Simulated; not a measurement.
# W2, RPBE +U with spin-orbit coupling: a self-consistent calculation at fixed positions

Program: an electronic-structure code (development build), plane waves with its own PAW datasets. The cell is a crystal's, with a point defect. It was generated, and needn't be a real material.

## Input

Lengths are in Å, energies in eV and positions fractional. Keys for the starting density, mixing and convergence are left out.

```yaml
crystal:
  lattice:
    - [0.050701, 2.757518, 2.842269]
    - [2.939172, -0.029205, 2.922175]
    - [2.902453, 2.800705, 0.007514]
  atoms:
    - { symbol: W, position: [0.224707, 0.248106, 0.215419] }
    - { symbol: W, position: [0.750602, 0.744367, 0.75442] }
kpoints:
  mp_grid: { grid: [6, 5, 6], shift: [0.0, 0.0, 0.0] }
magnetization:
  noncollinear: true
  spin_orbit: true
scf:
  occupations: { method: fermi_dirac }
hamiltonian:
  pseudopotentials: { kind: paw_fr }
  xc: rpbe
  hubbard:
    projectors: all-electron-ortho-atomic
    sites: [{ species: W, l: d, u_eff: 5.78 }]
basis:
  ecutwfc: 420
```

## Result

- Free energy: -20828.3003 eV per cell, -10414.1502 eV per atom (its zero depends on the PAW datasets)
- Energy extrapolated to zero smearing: -20828.2733 eV per cell
- Valence electrons: 28
- k-points at the start of the run: 92
- Spin: spinor wavefunctions, with every site's spin moment under 0.01 μB

Electrons near each atom are the smooth valence density's integral over a sphere (radii in Å: W 1.40). The spheres may overlap, only waves up to 11 Å⁻¹ are summed, and the values aren't ionic charges.

| Atom | Electrons |
|---|---|
| W 1 | 12.22 |
| W 2 | 12.22 |

Eigenvalues of the Hubbard occupation matrices (spin and orbital together):

- W 1 5d: 0.17 0.17 0.23 0.23 0.32 0.32 0.84 0.84 0.85 0.85
- W 2 5d: 0.17 0.17 0.23 0.23 0.32 0.32 0.84 0.84 0.85 0.85

Long-wave Fourier components of the smooth valence density, as its integral over the cell times exp(-iG·r), in electrons:

| h k l | d, Å | Re | Im |
|---|---|---|---|
| 0 1 0 | 3.352 | -0.20 | 0.00 |
| 1 1 1 | 3.305 | -3.08 | -0.61 |
| 0 0 1 | 3.297 | 2.00 | 0.19 |
| 1 0 0 | 3.230 | 1.31 | 0.10 |
| 0 1 1 | 2.894 | -13.8 | -1.64 |
| 1 1 0 | 2.877 | -13.7 | -1.40 |
| 1 0 1 | 2.793 | -12.8 | -2.23 |
| 1 2 1 | 2.072 | 8.05 | 1.80 |
| 0 1 -1 | 2.030 | 7.96 | -0.57 |
| 1 1 2 | 2.015 | 7.29 | 2.18 |
| 1 0 -1 | 2.010 | 7.96 | -0.14 |
| 1 -1 0 | 2.004 | 7.83 | 0.42 |
| 2 1 1 | 1.979 | 7.17 | 2.01 |
| 1 2 0 | 1.757 | -0.32 | -0.04 |

A later search on this cell and these settings reached a state 1265 meV per atom lower, so the state above isn't the ground state.
